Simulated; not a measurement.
# Cu2Sn4Ce2, PBE: a self-consistent calculation at fixed positions

Program: an electronic-structure code (development build), plane waves with its own PAW datasets. The cell is a known structure type with other elements put in, then strained and with its atoms displaced. It was generated, and needn't be a real material.

## Input

Lengths are in Å, energies in eV and positions fractional. Keys for the starting density, mixing and convergence are left out.

```yaml
crystal:
  lattice:
    - [4.216806, -0.015273, 0.003912]
    - [-0.015273, 4.285408, 0.008548]
    - [0.010098, 0.022066, 11.034913]
  atoms:
    - { symbol: Cu, position: [0.744829, 0.271935, 0.979403], spin: 1.0 }
    - { symbol: Cu, position: [0.302986, 0.76203, 0.01842], spin: -1.0 }
    - { symbol: Sn, position: [0.260849, 0.249218, 0.156482] }
    - { symbol: Sn, position: [0.76367, 0.748566, 0.825388] }
    - { symbol: Ce, position: [0.238316, 0.254723, 0.719101], spin: 1.0 }
    - { symbol: Ce, position: [0.753373, 0.75151, 0.271405], spin: -1.0 }
    - { symbol: Sn, position: [0.74765, 0.263518, 0.495935] }
    - { symbol: Sn, position: [0.282126, 0.755711, 0.486988] }
kpoints:
  mp_grid: { grid: [4, 4, 2], shift: [0.0, 0.5, 0.5] }
magnetization:
  spin_polarized: true
scf:
  occupations: { method: gaussian, width: 0.0251 }
hamiltonian:
  pseudopotentials: { kind: paw }
  xc: pbe
basis:
  ecutwfc: 420
```

## Result

- Free energy: -50500.3738 eV per cell, -6312.5467 eV per atom (its zero depends on the PAW datasets)
- Energy extrapolated to zero smearing: -50500.3724 eV per cell
- Valence electrons: 118
- k-points at the start of the run: 16
- Spin: collinear
- Total spin moment of the cell: about -0.1 μB

Electrons near each atom are the smooth valence density's integral over a sphere (radii in Å: Cu 1.40, Sn 1.40, Ce 1.40). The spheres may overlap, only waves up to 11 Å⁻¹ are summed, and the values aren't ionic charges. The spin moments are the program's own, from other spheres that don't overlap.

| Atom | Electrons | Spin moment, μB |
|---|---|---|
| Cu 1 | 18.31 | 0.00 |
| Cu 2 | 18.35 | 0.00 |
| Sn 3 | 12.33 | -0.01 |
| Sn 4 | 12.31 | 0.01 |
| Ce 5 | 9.31 | 0.38 |
| Ce 6 | 9.32 | -0.42 |
| Sn 7 | 12.36 | 0.00 |
| Sn 8 | 12.35 | 0.00 |

Long-wave Fourier components of the smooth valence density, as its integral over the cell times exp(-iG·r), in electrons:

| h k l | d, Å | Re | Im |
|---|---|---|---|
| 0 0 1 | 11.035 | 20.1 | -0.52 |
| 0 0 2 | 5.517 | 29.1 | 0.68 |
| 0 1 0 | 4.285 | -1.73 | 0.15 |
| 1 0 0 | 4.217 | -7.28 | 1.11 |
| 0 1 1 | 4.000 | -0.12 | -1.28 |
| 0 1 -1 | 3.989 | -0.83 | 0.35 |
| 1 0 1 | 3.941 | -12.3 | 2.42 |
| 1 0 -1 | 3.937 | 4.84 | -2.40 |
| 0 0 3 | 3.678 | -2.20 | -5.17 |
| 0 1 2 | 3.391 | -14.0 | -2.72 |
| 0 1 -2 | 3.378 | 11.5 | -1.04 |
| 1 0 2 | 3.353 | -33.1 | 0.80 |
| 1 0 -2 | 3.347 | 17.2 | -2.75 |
| 1 -1 0 | 3.017 | -19.4 | 0.82 |

This state isn't known to be the ground state. An open f shell has many self-consistent states, and a run often ends in a higher one.
